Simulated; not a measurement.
# Li, r2SCAN: a self-consistent calculation at fixed positions

Program: an electronic-structure code (development build), plane waves with its own PAW datasets. The system is an isolated atom, molecule or cluster in a periodic box.

## Input

Lengths are in Å, energies in eV and positions fractional. Keys for the starting density, mixing and convergence are left out.

```yaml
crystal:
  lattice:
    - [10.940744, 0.0, 0.0]
    - [0.0, 10.795889, 0.0]
    - [0.0, 0.0, 8.441296]
  atoms:
    - { symbol: Li, position: [0.731149, 0.378729, 0.373609] }
kpoints:
  mp_grid: { grid: [1, 1, 1], shift: [0.0, 0.0, 0.0] }
magnetization:
  spin_polarized: false
scf:
  occupations: { method: fermi_dirac, width: 0.0112 }
  lower_state_search: "off"
hamiltonian:
  pseudopotentials: { kind: paw }
  xc: r2scan
basis:
  ecutwfc: 500
```

## Result

- Free energy: -203.2357 eV per cell, -203.2357 eV per atom (its zero depends on the PAW datasets)
- Energy extrapolated to zero smearing: -203.2280 eV per cell
- Valence electrons: 3
- k-points at the start of the run: 1
- Spin: not polarised

Electrons near each atom are the smooth valence density's integral over a sphere (radii in Å: Li 1.40). The spheres may overlap, only waves up to 11 Å⁻¹ are summed, and the values aren't ionic charges.

| Atom | Electrons |
|---|---|
| Li 1 | 2.17 |

Long-wave Fourier components of the smooth valence density, as its integral over the cell times exp(-iG·r), in electrons:

| h k l | d, Å | Re | Im |
|---|---|---|---|
| 1 0 0 | 10.941 | -0.32 | 2.70 |
| 0 1 0 | 10.796 | -1.96 | -1.87 |
| 0 0 1 | 8.441 | -1.78 | -1.81 |
| 1 1 0 | 7.684 | 1.94 | -1.60 |
| 1 -1 0 | 7.684 | -1.51 | -2.01 |
| 1 0 1 | 6.683 | 1.88 | -1.46 |
| 1 0 -1 | 6.683 | -1.49 | -1.86 |
| 0 1 1 | 6.650 | 0.03 | 2.37 |
| 0 1 -1 | 6.650 | 2.37 | -0.08 |
| 1 1 1 | 5.683 | -2.24 | -0.23 |
| 1 1 -1 | 5.683 | -0.19 | 2.24 |
| 1 -1 1 | 5.683 | -0.34 | 2.23 |
| 1 -1 -1 | 5.683 | 2.23 | 0.30 |
| 2 0 0 | 5.470 | -2.18 | -0.53 |

This state isn't known to be the ground state.
